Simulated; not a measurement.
# TmPd, PBE: a self-consistent calculation at fixed positions

Program: an electronic-structure code (development build), plane waves with its own PAW datasets. The cell is a known structure type with other elements put in, at an estimated volume. It was generated, and needn't be a real material.

## Input

Lengths are in Å, energies in eV and positions fractional. Keys for the starting density, mixing and convergence are left out.

```yaml
crystal:
  lattice:
    - [3.317323, 0.0, 0.0]
    - [0.0, 3.317323, 0.0]
    - [0.0, 0.0, 3.317323]
  atoms:
    - { symbol: Tm, position: [0.5, 0.5, 0.5] }
    - { symbol: Pd, position: [0.0, 0.0, 0.0] }
kpoints:
  mp_grid: { grid: [5, 5, 5], shift: [0.5, 0.5, 0.5] }
magnetization:
  spin_polarized: false
scf:
  occupations: { method: fermi_dirac, width: 0.0856 }
  lower_state_search: "off"
hamiltonian:
  pseudopotentials: { kind: paw }
  xc: pbe
basis:
  ecutwfc: 420
```

## Result

- Free energy: -19885.4051 eV per cell, -9942.7025 eV per atom (its zero depends on the PAW datasets)
- Energy extrapolated to zero smearing: -19885.2486 eV per cell
- Valence electrons: 41
- k-points at the start of the run: 10
- Spin: not polarised

Electrons near each atom are the smooth valence density's integral over a sphere (radii in Å: Tm 1.40, Pd 1.40). The spheres may overlap, only waves up to 11 Å⁻¹ are summed, and the values aren't ionic charges.

| Atom | Electrons |
|---|---|
| Tm 1 | 21.08 |
| Pd 2 | 17.40 |

Long-wave Fourier components of the smooth valence density, as its integral over the cell times exp(-iG·r), in electrons:

| h k l | d, Å | Re | Im |
|---|---|---|---|
| 0 0 1 | 3.317 | -4.08 | 0.00 |
| 0 1 0 | 3.317 | -4.08 | 0.00 |
| 1 0 0 | 3.317 | -4.08 | 0.00 |
| 0 1 1 | 2.346 | 22.5 | 0.00 |
| 0 1 -1 | 2.346 | 22.5 | 0.00 |
| 1 0 1 | 2.346 | 22.5 | 0.00 |
| 1 0 -1 | 2.346 | 22.5 | 0.00 |
| 1 1 0 | 2.346 | 22.5 | 0.00 |
| 1 -1 0 | 2.346 | 22.5 | 0.00 |
| 1 1 1 | 1.915 | -4.30 | 0.00 |
| 1 1 -1 | 1.915 | -4.30 | 0.00 |
| 1 -1 1 | 1.915 | -4.30 | 0.00 |
| 1 -1 -1 | 1.915 | -4.30 | 0.00 |
| 0 0 2 | 1.659 | 14.6 | 0.00 |

This state isn't known to be the ground state.
